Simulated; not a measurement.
# Bi8Pt4, r2SCAN with spin-orbit coupling: a self-consistent calculation at fixed positions

Program: an electronic-structure code (development build), plane waves with its own PAW datasets. The cell is a known structure type with other elements put in, then strained and with its atoms displaced. It was generated, and needn't be a real material.

## Input

Lengths are in Å, energies in eV and positions fractional. Keys for the starting density, mixing and convergence are left out.

```yaml
crystal:
  lattice:
    - [6.698257, 0.009489, 0.020159]
    - [-1.890737, 6.719424, 0.00594]
    - [-1.290521, -2.219536, 6.512505]
  atoms:
    - { symbol: Bi, position: [0.258937, 0.688248, 0.037194] }
    - { symbol: Bi, position: [0.737231, 0.274696, 0.00921] }
    - { symbol: Bi, position: [0.221338, 0.133693, 0.938027] }
    - { symbol: Bi, position: [0.76787, 0.861404, 0.054938] }
    - { symbol: Bi, position: [0.270346, 0.074317, 0.496897] }
    - { symbol: Bi, position: [0.759481, 0.944774, 0.55488] }
    - { symbol: Bi, position: [0.269575, 0.564006, 0.490706] }
    - { symbol: Bi, position: [0.737741, 0.45116, 0.537067] }
    - { symbol: Pt, position: [0.468624, 0.919968, 0.772639] }
    - { symbol: Pt, position: [0.552841, 0.083961, 0.209818] }
    - { symbol: Pt, position: [0.450286, 0.454645, 0.774736] }
    - { symbol: Pt, position: [0.541467, 0.53801, 0.230771] }
kpoints:
  mp_grid: { grid: [3, 3, 3], shift: [0.5, 0.0, 0.5] }
magnetization:
  noncollinear: true
  spin_orbit: true
scf:
  occupations: { method: fermi_dirac }
hamiltonian:
  pseudopotentials: { kind: paw_fr }
  xc: r2scan
basis:
  ecutwfc: 500
```

## Result

- Free energy: -149064.8257 eV per cell, -12422.0688 eV per atom (its zero depends on the PAW datasets)
- Energy extrapolated to zero smearing: -149064.7415 eV per cell
- Valence electrons: 192
- k-points at the start of the run: 14
- Spin: spinor wavefunctions, with every site's spin moment under 0.01 μB

Electrons near each atom are the smooth valence density's integral over a sphere (radii in Å: Bi 1.40, Pt 1.40). The spheres may overlap, only waves up to 11 Å⁻¹ are summed, and the values aren't ionic charges.

| Atom | Electrons |
|---|---|
| Bi 1 | 12.97 |
| Bi 2 | 13.19 |
| Bi 3 | 12.96 |
| Bi 4 | 13.03 |
| Bi 5 | 12.97 |
| Bi 6 | 12.91 |
| Bi 7 | 13.08 |
| Bi 8 | 12.99 |
| Pt 9 | 17.42 |
| Pt 10 | 17.39 |
| Pt 11 | 17.22 |
| Pt 12 | 17.15 |

Long-wave Fourier components of the smooth valence density, as the integral over the cell of the density times exp(-iG·r), in electrons:

| h k l | d, Å | Re | Im |
|---|---|---|---|
| 0 0 1 | 6.520 | 9.71 | 3.36 |
| 0 1 0 | 6.367 | 6.27 | -1.85 |
| 1 0 0 | 6.213 | -62.4 | 1.53 |
| 0 1 -1 | 5.526 | 9.31 | -5.32 |
| 1 -1 0 | 5.441 | 1.40 | 4.01 |
| 1 0 -1 | 5.260 | -19.8 | 1.83 |
| 1 -1 1 | 4.258 | -9.50 | 7.19 |
| 1 -1 -1 | 4.101 | -3.60 | -1.22 |
| 1 1 -1 | 4.011 | -3.83 | 8.82 |
| 1 0 1 | 3.993 | 8.89 | 1.87 |
| 0 1 1 | 3.964 | 9.47 | 2.11 |
| 1 1 0 | 3.853 | 10.4 | 5.12 |
| 0 1 -2 | 3.373 | -3.16 | 1.52 |
| 1 -2 0 | 3.315 | 8.59 | 0.06 |

This state isn't known to be the ground state.
